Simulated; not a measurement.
# Sn2Ca6S4, a composed functional: a self-consistent calculation at fixed positions

Program: an electronic-structure code (development build), plane waves with its own PAW datasets. The cell is a known structure type with other elements put in, at an estimated volume. It was generated, and needn't be a real material.

## Input

Lengths are in Å, energies in eV and positions fractional. Keys for the starting density, mixing and convergence are left out.

```yaml
crystal:
  lattice:
    - [4.743606, 6.083865, 0.0]
    - [4.743606, -6.083865, 0.0]
    - [0.0, 0.0, -5.585749]
  atoms:
    - { symbol: Sn, position: [0.69299, 0.30701, 0.75] }
    - { symbol: Sn, position: [0.30701, 0.69299, 0.25] }
    - { symbol: Ca, position: [0.1105, 0.8895, 0.75] }
    - { symbol: Ca, position: [0.8895, 0.1105, 0.25] }
    - { symbol: Ca, position: [0.59063, 0.81357, 0.75] }
    - { symbol: Ca, position: [0.40937, 0.18643, 0.25] }
    - { symbol: Ca, position: [0.81357, 0.59063, 0.25] }
    - { symbol: Ca, position: [0.18643, 0.40937, 0.75] }
    - { symbol: S, position: [0.149, 0.149, 0.0] }
    - { symbol: S, position: [0.851, 0.851, 0.5] }
    - { symbol: S, position: [0.851, 0.851, 0.0] }
    - { symbol: S, position: [0.149, 0.149, 0.5] }
kpoints:
  mp_grid: { grid: [3, 3, 3], shift: [0.0, 0.0, 0.5] }
magnetization:
  spin_polarized: false
scf:
  occupations: { method: fermi_dirac }
  lower_state_search: "off"
hamiltonian:
  pseudopotentials: { kind: paw }
  xc: { exchange: { slater: 0.77, rpbe: 0.23 }, correlation: pbe }
basis:
  ecutwfc: 420
```

## Result

- Free energy: -25813.7135 eV per cell, -2151.1428 eV per atom (its zero depends on the PAW datasets)
- Energy extrapolated to zero smearing: -25813.5374 eV per cell
- Valence electrons: 112
- k-points at the start of the run: 8
- Spin: not polarised

Electrons near each atom are the smooth valence density's integral over a sphere (radii in Å: Sn 1.40, Ca 1.40, S 1.32). The spheres may overlap, only waves up to 11 Å⁻¹ are summed, and the values aren't ionic charges.

| Atom | Electrons |
|---|---|
| Sn 1 | 12.09 |
| Sn 2 | 12.09 |
| Ca 3 | 9.04 |
| Ca 4 | 9.04 |
| Ca 5 | 8.67 |
| Ca 6 | 8.67 |
| Ca 7 | 8.67 |
| Ca 8 | 8.67 |
| S 9 | 5.61 |
| S 10 | 5.61 |
| S 11 | 5.61 |
| S 12 | 5.61 |

Long-wave Fourier components of the smooth valence density, as its integral over the cell times exp(-iG·r), in electrons:

| h k l | d, Å | Re | Im |
|---|---|---|---|
| 0 1 0 | 7.482 | 9.40 | 0.00 |
| 1 0 0 | 7.482 | 9.40 | 0.00 |
| 1 -1 0 | 6.084 | 10.7 | 0.00 |
| 1 1 0 | 4.744 | 6.96 | 0.00 |
| 0 1 1 | 4.476 | 5.03 | 0.00 |
| 0 1 -1 | 4.476 | -5.03 | 0.00 |
| 1 0 1 | 4.476 | -5.03 | 0.00 |
| 1 0 -1 | 4.476 | 5.03 | 0.00 |
| 1 -1 1 | 4.115 | -0.23 | 0.00 |
| 1 -1 -1 | 4.115 | 0.23 | 0.00 |
| 0 2 0 | 3.741 | -20.3 | 0.00 |
| 2 0 0 | 3.741 | -20.3 | 0.00 |
| 1 -2 0 | 3.729 | 23.0 | 0.00 |
| 2 -1 0 | 3.729 | 23.0 | 0.00 |

This state isn't known to be the ground state.
